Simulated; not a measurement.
# PrB2, PBE: a self-consistent calculation at fixed positions

Program: an electronic-structure code (development build), plane waves with its own PAW datasets. The cell is a known structure type with other elements put in, then strained and with its atoms displaced. It was generated, and needn't be a real material.

## Input

Lengths are in Å, energies in eV and positions fractional. Keys for the starting density, mixing and convergence are left out.

```yaml
crystal:
  lattice:
    - [1.649051, 2.838942, -0.031618]
    - [-1.686716, 2.860687, -0.019441]
    - [-0.014786, -0.035793, 3.954247]
  atoms:
    - { symbol: Pr, position: [0.990254, 0.981579, 0.036163] }
    - { symbol: B, position: [0.344925, 0.321779, 0.445064] }
    - { symbol: B, position: [0.655879, 0.681779, 0.431281] }
kpoints:
  mp_grid: { grid: [6, 6, 5], shift: [0.0, 0.5, 0.0] }
magnetization:
  spin_polarized: true
scf:
  occupations: { method: methfessel_paxton, width: 0.1699 }
hamiltonian:
  pseudopotentials: { kind: paw }
  xc: pbe
basis:
  ecutwfc: 420
```

## Result

- Free energy: -7246.8362 eV per cell, -2415.6121 eV per atom (its zero depends on the PAW datasets)
- Energy extrapolated to zero smearing: -7246.8361 eV per cell
- Valence electrons: 19
- k-points at the start of the run: 90
- Spin: collinear
- Total spin moment of the cell: about 1.5 μB

Electrons near each atom are the smooth valence density's integral over a sphere (radii in Å: Pr 1.40, B 1.15). The spheres may overlap, only waves up to 11 Å⁻¹ are summed, and the values aren't ionic charges. The spin moments are the program's own, from other spheres that don't overlap.

| Atom | Electrons | Spin moment, μB |
|---|---|---|
| Pr 1 | 10.83 | 1.38 |
| B 2 | 3.00 | -0.02 |
| B 3 | 3.04 | -0.02 |

Long-wave Fourier components of the smooth valence density, as its integral over the cell times exp(-iG·r), in electrons:

| h k l | d, Å | Re | Im |
|---|---|---|---|
| 0 0 1 | 3.954 | 4.00 | -3.35 |
| 0 1 0 | 2.895 | 4.12 | 0.64 |
| 1 0 0 | 2.862 | 3.70 | 0.32 |
| 1 1 0 | 2.849 | 3.74 | 0.93 |
| 0 1 -1 | 2.339 | 3.90 | 0.88 |
| 1 0 -1 | 2.336 | 4.17 | 0.60 |
| 0 1 1 | 2.333 | 4.21 | -0.05 |
| 1 1 -1 | 2.332 | 4.06 | 0.96 |
| 1 0 1 | 2.301 | 4.24 | -0.14 |
| 1 1 1 | 2.292 | 4.05 | 0.16 |
| 0 0 2 | 1.977 | 2.55 | -0.34 |
| 1 -1 0 | 1.668 | 1.34 | -0.06 |
| 1 2 0 | 1.660 | 1.25 | 0.29 |
| 2 1 0 | 1.641 | 1.19 | 0.22 |

This state isn't known to be the ground state. An open f shell has many self-consistent states, and a run often ends in a higher one.
